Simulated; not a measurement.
# AgCd2Au, a composed functional: a self-consistent calculation at fixed positions

Program: an electronic-structure code (development build), plane waves with its own PAW datasets. The cell is strained, with displaced atoms. It was generated, and needn't be a real material.

## Input

Lengths are in Å, energies in eV and positions fractional. Keys for the starting density, mixing and convergence are left out.

```yaml
crystal:
  lattice:
    - [-0.13322, 3.140295, 3.464424]
    - [3.593033, -0.179353, 3.510557]
    - [3.414598, 3.007994, -0.000918]
  atoms:
    - { symbol: Ag, position: [0.974637, 0.984217, 0.033366] }
    - { symbol: Cd, position: [0.252594, 0.281008, 0.245039] }
    - { symbol: Cd, position: [0.7839, 0.687843, 0.777353] }
    - { symbol: Au, position: [0.503836, 0.492408, 0.512732] }
kpoints:
  mp_grid: { grid: [5, 5, 5], shift: [0.0, 0.0, 0.5] }
magnetization:
  spin_polarized: false
scf:
  occupations: { method: gaussian, width: 0.0876 }
  lower_state_search: "off"
hamiltonian:
  pseudopotentials: { kind: paw }
  xc: { exchange: b88, correlation: pbe }
basis:
  ecutwfc: 420
```

## Result

- Free energy: -37346.2129 eV per cell, -9336.5532 eV per atom (its zero depends on the PAW datasets)
- Energy extrapolated to zero smearing: -37346.2109 eV per cell
- Valence electrons: 78
- k-points at the start of the run: 63
- Spin: not polarised

Electrons near each atom are the smooth valence density's integral over a sphere (radii in Å: Ag 1.40, Cd 1.40, Au 1.40). The spheres may overlap, only waves up to 11 Å⁻¹ are summed, and the values aren't ionic charges.

| Atom | Electrons |
|---|---|
| Ag 1 | 18.03 |
| Cd 2 | 18.76 |
| Cd 3 | 18.77 |
| Au 4 | 17.83 |

Long-wave Fourier components of the smooth valence density, as its integral over the cell times exp(-iG·r), in electrons:

| h k l | d, Å | Re | Im |
|---|---|---|---|
| 0 1 0 | 4.075 | -8.60 | -0.09 |
| 1 0 0 | 4.003 | 3.45 | 2.36 |
| 0 0 1 | 3.795 | 3.47 | -2.14 |
| 1 1 1 | 3.788 | 3.46 | 1.25 |
| 0 1 1 | 3.558 | -1.85 | -2.80 |
| 1 1 0 | 3.487 | -2.25 | 4.37 |
| 1 0 1 | 3.154 | -1.54 | 3.09 |
| 1 2 1 | 2.506 | 42.0 | 1.75 |
| 1 -1 0 | 2.477 | 41.1 | -4.55 |
| 1 0 -1 | 2.476 | 42.6 | 3.38 |
| 0 1 -1 | 2.355 | 38.7 | 7.65 |
| 2 1 1 | 2.324 | 39.9 | -2.99 |
| 1 1 2 | 2.259 | 38.9 | -6.03 |
| 0 2 1 | 2.187 | 10.8 | 0.96 |

This state isn't known to be the ground state.
